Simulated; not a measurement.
# O2N4C2H8, PBE: a self-consistent calculation at fixed positions

Program: an electronic-structure code (development build), plane waves with its own PAW datasets. The cell matches entry 2022025 of the Crystallography Open Database, at 0.996 times its volume per atom.

## Input

Lengths are in Å, energies in eV and positions fractional. Keys for the starting density, mixing and convergence are left out.

```yaml
crystal:
  lattice:
    - [5.569572, 0.0, 0.0]
    - [0.0, 5.569572, 0.0]
    - [0.0, 0.0, 4.67892]
  atoms:
    - { symbol: O, position: [0.0, 0.5, 0.59646] }
    - { symbol: O, position: [0.5, 0.0, 0.40354] }
    - { symbol: "N", position: [0.14488, 0.64488, 0.17833] }
    - { symbol: "N", position: [0.64488, 0.85512, 0.82167] }
    - { symbol: "N", position: [0.85512, 0.35512, 0.17833] }
    - { symbol: "N", position: [0.35512, 0.14488, 0.82167] }
    - { symbol: C, position: [0.0, 0.5, 0.32812] }
    - { symbol: C, position: [0.5, 0.0, 0.67188] }
    - { symbol: H, position: [0.2516, 0.7516, 0.2893] }
    - { symbol: H, position: [0.7516, 0.7484, 0.7107] }
    - { symbol: H, position: [0.7484, 0.2484, 0.2893] }
    - { symbol: H, position: [0.2484, 0.2516, 0.7107] }
    - { symbol: H, position: [0.1438, 0.6438, 0.9707] }
    - { symbol: H, position: [0.6438, 0.8562, 0.0293] }
    - { symbol: H, position: [0.8562, 0.3562, 0.9707] }
    - { symbol: H, position: [0.3562, 0.1438, 0.0293] }
kpoints:
  mp_grid: { grid: [3, 3, 4], shift: [0.0, 0.0, 0.0] }
magnetization:
  spin_polarized: false
scf:
  occupations: { method: fermi_dirac }
  lower_state_search: "off"
hamiltonian:
  pseudopotentials: { kind: paw }
  xc: pbe
basis:
  ecutwfc: 420
```

## Result

- Free energy: -3302.8386 eV per cell, -206.4274 eV per atom (its zero depends on the PAW datasets)
- Energy extrapolated to zero smearing: -3302.8386 eV per cell
- Valence electrons: 48
- k-points at the start of the run: 9
- Spin: not polarised

Electrons near each atom are the smooth valence density's integral over a sphere (radii in Å: O 0.95, N 1.02, C 1.06, H 0.66). The spheres may overlap, only waves up to 11 Å⁻¹ are summed, and the values aren't ionic charges.

| Atom | Electrons |
|---|---|
| O 1 | 5.98 |
| O 2 | 5.98 |
| N 3 | 5.72 |
| N 4 | 5.72 |
| N 5 | 5.72 |
| N 6 | 5.72 |
| C 7 | 5.66 |
| C 8 | 5.66 |
| H 9 | 1.00 |
| H 10 | 1.00 |
| H 11 | 1.00 |
| H 12 | 1.00 |
| H 13 | 1.03 |
| H 14 | 1.03 |
| H 15 | 1.03 |
| H 16 | 1.03 |

Long-wave Fourier components of the smooth valence density, as its integral over the cell times exp(-iG·r), in electrons:

| h k l | d, Å | Re | Im |
|---|---|---|---|
| 0 0 1 | 4.679 | -1.87 | 0.00 |
| 1 1 0 | 3.938 | -22.6 | 0.00 |
| 1 -1 0 | 3.938 | -22.6 | 0.00 |
| 0 1 1 | 3.583 | 0.00 | 7.00 |
| 0 1 -1 | 3.583 | 0.00 | -7.00 |
| 1 0 1 | 3.583 | 0.00 | -7.00 |
| 1 0 -1 | 3.583 | 0.00 | 7.00 |
| 1 1 1 | 3.013 | 6.33 | -9.76 |
| 1 1 -1 | 3.013 | 6.33 | 9.76 |
| 1 -1 1 | 3.013 | 6.33 | 9.76 |
| 1 -1 -1 | 3.013 | 6.33 | -9.76 |
| 0 2 0 | 2.785 | 6.63 | 0.00 |
| 2 0 0 | 2.785 | 6.63 | 0.00 |
| 1 2 0 | 2.491 | -10.5 | 0.00 |

This state isn't known to be the ground state.
